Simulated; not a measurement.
# RbH, r2SCAN: a self-consistent calculation at fixed positions

Program: an electronic-structure code (development build), plane waves with its own PAW datasets. The cell is a known structure type with other elements put in, then strained and with its atoms displaced. It was generated, and needn't be a real material.

## Input

Lengths are in Å, energies in eV and positions fractional. Keys for the starting density, mixing and convergence are left out.

```yaml
crystal:
  lattice:
    - [-0.016487, 3.038573, 3.010989]
    - [2.927829, 0.015712, 2.97879]
    - [2.956572, 3.035117, -0.013031]
  atoms:
    - { symbol: Rb, position: [0.024331, 0.947562, 0.000276] }
    - { symbol: H, position: [0.513498, 0.515876, 0.50856] }
kpoints:
  mp_grid: { grid: [5, 5, 5], shift: [0.5, 0.0, 0.5] }
magnetization:
  spin_polarized: false
scf:
  occupations: { method: fermi_dirac }
  lower_state_search: "off"
hamiltonian:
  pseudopotentials: { kind: paw }
  xc: r2scan
basis:
  ecutwfc: 500
```

## Result

- Free energy: -3294.4206 eV per cell, -1647.2103 eV per atom (its zero depends on the PAW datasets)
- Energy extrapolated to zero smearing: -3294.4206 eV per cell
- Valence electrons: 10
- k-points at the start of the run: 63
- Spin: not polarised

Electrons near each atom are the smooth valence density's integral over a sphere (radii in Å: Rb 1.40, H 0.66). The spheres may overlap, only waves up to 11 Å⁻¹ are summed, and the values aren't ionic charges.

| Atom | Electrons |
|---|---|
| Rb 1 | 7.46 |
| H 2 | 0.61 |

Long-wave Fourier components of the smooth valence density, as the integral over the cell of the density times exp(-iG·r), in electrons:

| h k l | d, Å | Re | Im |
|---|---|---|---|
| 1 0 0 | 3.476 | 3.91 | -0.67 |
| 0 0 1 | 3.471 | 3.96 | 0.04 |
| 1 1 1 | 3.450 | 3.89 | 1.07 |
| 0 1 0 | 3.426 | 3.65 | 1.66 |
| 1 0 1 | 3.029 | 5.07 | -0.78 |
| 1 1 0 | 3.001 | 5.00 | 0.58 |
| 0 1 1 | 2.950 | 4.74 | 1.19 |
| 2 1 1 | 2.139 | 2.70 | -0.11 |
| 0 1 -1 | 2.125 | 2.57 | 0.69 |
| 1 0 -1 | 2.120 | 2.65 | -0.34 |
| 1 1 2 | 2.118 | 2.61 | 0.23 |
| 1 -1 0 | 2.109 | 2.39 | -0.99 |
| 1 2 1 | 2.088 | 2.28 | 0.84 |
| 2 0 1 | 1.824 | 0.93 | -0.32 |

This state isn't known to be the ground state.
